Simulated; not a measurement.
# Pb2Re2Cl2O4, PBE: a self-consistent calculation at fixed positions

Program: an electronic-structure code (development build), plane waves with its own PAW datasets. The cell is a known structure type with other elements put in, at an estimated volume. It was generated, and needn't be a real material.

## Input

Lengths are in Å, energies in eV and positions fractional. Keys for the starting density, mixing and convergence are left out.

```yaml
crystal:
  lattice:
    - [-5.26615183, 0.0, 0.0]
    - [0.0, -5.21748713, 0.0]
    - [2.63307641, 0.0, 5.81410542]
  atoms:
    - { symbol: Pb, position: [0.385, 0.75, 0.77] }
    - { symbol: Pb, position: [0.615, 0.25, 0.23] }
    - { symbol: Re, position: [0.09, 0.75, 0.18], spin: 2.0 }
    - { symbol: Re, position: [0.91, 0.25, 0.82], spin: -2.0 }
    - { symbol: Cl, position: [0.75, 0.75, 0.5] }
    - { symbol: Cl, position: [0.25, 0.25, 0.5] }
    - { symbol: O, position: [0.75, 0.0, 0.0] }
    - { symbol: O, position: [0.25, 0.5, 0.0] }
    - { symbol: O, position: [0.25, 0.0, 0.0] }
    - { symbol: O, position: [0.75, 0.5, 0.0] }
kpoints:
  mp_grid: { grid: [4, 4, 3], shift: [0.5, 0.5, 0.0] }
magnetization:
  spin_polarized: true
scf:
  occupations: { method: fermi_dirac }
hamiltonian:
  pseudopotentials: { kind: paw }
  xc: pbe
basis:
  ecutwfc: 420
```

## Result

- Free energy: -49970.4011 eV per cell, -4997.0401 eV per atom (its zero depends on the PAW datasets)
- Energy extrapolated to zero smearing: -49970.3399 eV per cell
- Valence electrons: 96
- k-points at the start of the run: 12
- Spin: collinear
- Total spin moment of the cell: about 0.0 μB

Electrons near each atom are the smooth valence density's integral over a sphere (radii in Å: Pb 1.40, Re 1.40, Cl 1.28, O 0.95). The spheres may overlap, only waves up to 11 Å⁻¹ are summed, and the values aren't ionic charges. The spin moments are the program's own, from other spheres that don't overlap.

| Atom | Electrons | Spin moment, μB |
|---|---|---|
| Pb 1 | 12.06 | 0.01 |
| Pb 2 | 12.06 | -0.01 |
| Re 3 | 13.35 | 1.71 |
| Re 4 | 13.35 | -1.71 |
| Cl 5 | 6.20 | 0.00 |
| Cl 6 | 6.20 | 0.00 |
| O 7 | 5.69 | 0.00 |
| O 8 | 5.69 | 0.00 |
| O 9 | 5.69 | 0.00 |
| O 10 | 5.69 | 0.00 |

Long-wave Fourier components of the smooth valence density, as its integral over the cell times exp(-iG·r), in electrons:

| h k l | d, Å | Re | Im |
|---|---|---|---|
| 0 0 1 | 5.814 | 23.9 | 0.00 |
| 1 0 0 | 4.797 | 3.54 | 0.00 |
| 1 0 -1 | 4.797 | 3.54 | 0.00 |
| 0 1 1 | 3.883 | -0.20 | 0.00 |
| 0 1 -1 | 3.883 | 0.20 | 0.00 |
| 1 1 0 | 3.531 | 13.1 | 0.00 |
| 1 1 -1 | 3.531 | -13.1 | 0.00 |
| 1 -1 0 | 3.531 | -13.1 | 0.00 |
| 1 -1 -1 | 3.531 | 13.1 | 0.00 |
| 1 0 1 | 3.122 | 6.79 | 0.00 |
| 1 0 -2 | 3.122 | 6.79 | 0.00 |
| 0 0 2 | 2.907 | 0.36 | 0.00 |
| 1 1 1 | 2.679 | 30.9 | 0.00 |
| 1 -1 1 | 2.679 | -30.9 | 0.00 |

This state isn't known to be the ground state.
